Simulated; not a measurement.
# Si4Ta4Rh4, PBE: a self-consistent calculation at fixed positions

Program: an electronic-structure code (development build), plane waves with its own PAW datasets. The cell is disordered. It was generated, and needn't be a real material.

## Input

Lengths are in Å, energies in eV and positions fractional. Keys for the starting density, mixing and convergence are left out.

```yaml
crystal:
  lattice:
    - [5.638085, -0.698548, -0.163]
    - [0.773746, 5.7418, 0.199678]
    - [-0.524143, 0.154882, 6.021567]
  atoms:
    - { symbol: Si, position: [0.242369, 0.41575, 0.405374] }
    - { symbol: Si, position: [0.662253, 0.981021, 0.896578] }
    - { symbol: Si, position: [0.632206, 0.722893, 0.169682] }
    - { symbol: Si, position: [0.438168, 0.401454, 0.114302] }
    - { symbol: Ta, position: [0.755846, 0.407915, 0.848411] }
    - { symbol: Ta, position: [0.353728, 0.705135, 0.70076] }
    - { symbol: Ta, position: [0.098013, 0.702028, 0.085628] }
    - { symbol: Ta, position: [0.498824, 0.052534, 0.390535] }
    - { symbol: Rh, position: [0.823706, 0.385967, 0.347752] }
    - { symbol: Rh, position: [0.096634, 0.168363, 0.118973] }
    - { symbol: Rh, position: [0.884334, 0.775224, 0.526265] }
    - { symbol: Rh, position: [0.13882, 0.129404, 0.684168] }
kpoints:
  mp_grid: { grid: [3, 3, 3], shift: [0.0, 0.0, 0.0] }
magnetization:
  spin_polarized: false
scf:
  occupations: { method: gaussian, width: 0.1904 }
  lower_state_search: "off"
hamiltonian:
  pseudopotentials: { kind: paw }
  xc: pbe
basis:
  ecutwfc: 420
```

## Result

- Free energy: -67881.9545 eV per cell, -5656.8295 eV per atom (its zero depends on the PAW datasets)
- Energy extrapolated to zero smearing: -67881.8580 eV per cell
- Valence electrons: 136
- k-points at the start of the run: 14
- Spin: not polarised

Electrons near each atom are the smooth valence density's integral over a sphere (radii in Å: Si 1.40, Ta 1.40, Rh 1.40). The spheres may overlap, only waves up to 11 Å⁻¹ are summed, and the values aren't ionic charges.

| Atom | Electrons |
|---|---|
| Si 1 | 4.24 |
| Si 2 | 3.53 |
| Si 3 | 4.14 |
| Si 4 | 4.31 |
| Ta 5 | 11.20 |
| Ta 6 | 11.26 |
| Ta 7 | 11.23 |
| Ta 8 | 11.27 |
| Rh 9 | 16.63 |
| Rh 10 | 16.56 |
| Rh 11 | 16.30 |
| Rh 12 | 16.20 |

Long-wave Fourier components of the smooth valence density, as the integral over the cell of the density times exp(-iG·r), in electrons:

| h k l | d, Å | Re | Im |
|---|---|---|---|
| 0 0 1 | 5.997 | -11.1 | -3.96 |
| 0 1 0 | 5.790 | 1.23 | -7.71 |
| 1 0 0 | 5.643 | 25.5 | -0.17 |
| 1 0 -1 | 4.376 | -4.58 | -6.79 |
| 0 1 1 | 4.272 | -15.8 | -3.49 |
| 1 1 0 | 4.073 | -1.93 | -23.8 |
| 0 1 -1 | 4.066 | 3.79 | -10.9 |
| 1 -1 0 | 4.010 | 1.28 | -12.3 |
| 1 0 1 | 3.887 | 10.7 | -14.5 |
| 1 -1 -1 | 3.533 | 2.71 | -4.23 |
| 1 1 -1 | 3.451 | 7.44 | -15.0 |
| 1 1 1 | 3.293 | 16.0 | 3.68 |
| 1 -1 1 | 3.165 | -2.36 | 17.1 |
| 0 0 2 | 2.998 | -2.74 | -8.78 |

This state isn't known to be the ground state.
